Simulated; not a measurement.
# Sr4O8Mn4, r2SCAN: a self-consistent calculation at fixed positions

Program: an electronic-structure code (development build), plane waves with its own PAW datasets. The cell is a known structure type with other elements put in, then strained and with its atoms displaced. It was generated, and needn't be a real material.

## Input

Lengths are in Å, energies in eV and positions fractional. Keys for the starting density, mixing and convergence are left out.

```yaml
crystal:
  lattice:
    - [3.440299, 0.008246, 0.02886]
    - [0.013896, 5.710077, 0.105411]
    - [0.094228, 0.204225, 10.982662]
  atoms:
    - { symbol: Sr, position: [0.293841, 0.117678, 0.151622] }
    - { symbol: Sr, position: [0.734231, 0.392927, 0.616451] }
    - { symbol: Sr, position: [0.730956, 0.864531, 0.865761] }
    - { symbol: Sr, position: [0.23682, 0.59638, 0.35585] }
    - { symbol: O, position: [0.211091, 0.230958, 0.457568] }
    - { symbol: O, position: [0.737914, 0.263062, 0.974074] }
    - { symbol: O, position: [0.774884, 0.783505, 0.525121] }
    - { symbol: O, position: [0.282341, 0.744471, 0.031122] }
    - { symbol: O, position: [0.230605, 0.651897, 0.737846] }
    - { symbol: O, position: [0.736233, 0.845901, 0.243564] }
    - { symbol: O, position: [0.770839, 0.351191, 0.262714] }
    - { symbol: O, position: [0.224741, 0.189845, 0.739322] }
    - { symbol: Mn, position: [0.238044, 0.926019, 0.64197] }
    - { symbol: Mn, position: [0.750273, 0.566552, 0.115552] }
    - { symbol: Mn, position: [0.742694, 0.094356, 0.389343] }
    - { symbol: Mn, position: [0.234308, 0.411925, 0.898766] }
kpoints:
  mp_grid: { grid: [5, 3, 2], shift: [0.0, 0.0, 0.0] }
magnetization:
  spin_polarized: false
scf:
  occupations: { method: fermi_dirac }
  lower_state_search: "off"
hamiltonian:
  pseudopotentials: { kind: paw }
  xc: r2scan
basis:
  ecutwfc: 500
```

## Result

- Free energy: -34388.5993 eV per cell, -2149.2875 eV per atom (its zero depends on the PAW datasets)
- Energy extrapolated to zero smearing: -34388.2573 eV per cell
- Valence electrons: 148
- k-points at the start of the run: 16
- Spin: not polarised

Electrons near each atom are the smooth valence density's integral over a sphere (radii in Å: Sr 1.40, O 0.95, Mn 1.40). The spheres may overlap, only waves up to 11 Å⁻¹ are summed, and the values aren't ionic charges.

| Atom | Electrons |
|---|---|
| Sr 1 | 8.22 |
| Sr 2 | 8.20 |
| Sr 3 | 8.17 |
| Sr 4 | 8.24 |
| O 5 | 5.69 |
| O 6 | 5.63 |
| O 7 | 5.60 |
| O 8 | 5.62 |
| O 9 | 5.70 |
| O 10 | 5.68 |
| O 11 | 5.75 |
| O 12 | 5.70 |
| Mn 13 | 14.82 |
| Mn 14 | 14.43 |
| Mn 15 | 14.64 |
| Mn 16 | 14.34 |

Long-wave Fourier components of the smooth valence density, as its integral over the cell times exp(-iG·r), in electrons:

| h k l | d, Å | Re | Im |
|---|---|---|---|
| 0 0 1 | 10.976 | 0.20 | -1.60 |
| 0 1 0 | 5.707 | -2.26 | -3.38 |
| 0 0 2 | 5.488 | -1.02 | -0.69 |
| 0 1 1 | 5.142 | -23.8 | 4.97 |
| 0 1 -1 | 4.989 | -17.9 | -0.08 |
| 0 1 2 | 4.031 | 11.6 | -3.94 |
| 0 1 -2 | 3.885 | -19.4 | -2.62 |
| 0 0 3 | 3.659 | 7.36 | -1.12 |
| 1 0 0 | 3.440 | 1.39 | 0.52 |
| 1 0 1 | 3.298 | 25.3 | 0.70 |
| 1 0 -1 | 3.267 | -32.6 | -4.63 |
| 0 1 3 | 3.133 | 6.98 | -4.46 |
| 0 1 -3 | 3.030 | 5.63 | 2.91 |
| 1 1 0 | 2.952 | -2.74 | -1.20 |

This state isn't known to be the ground state.
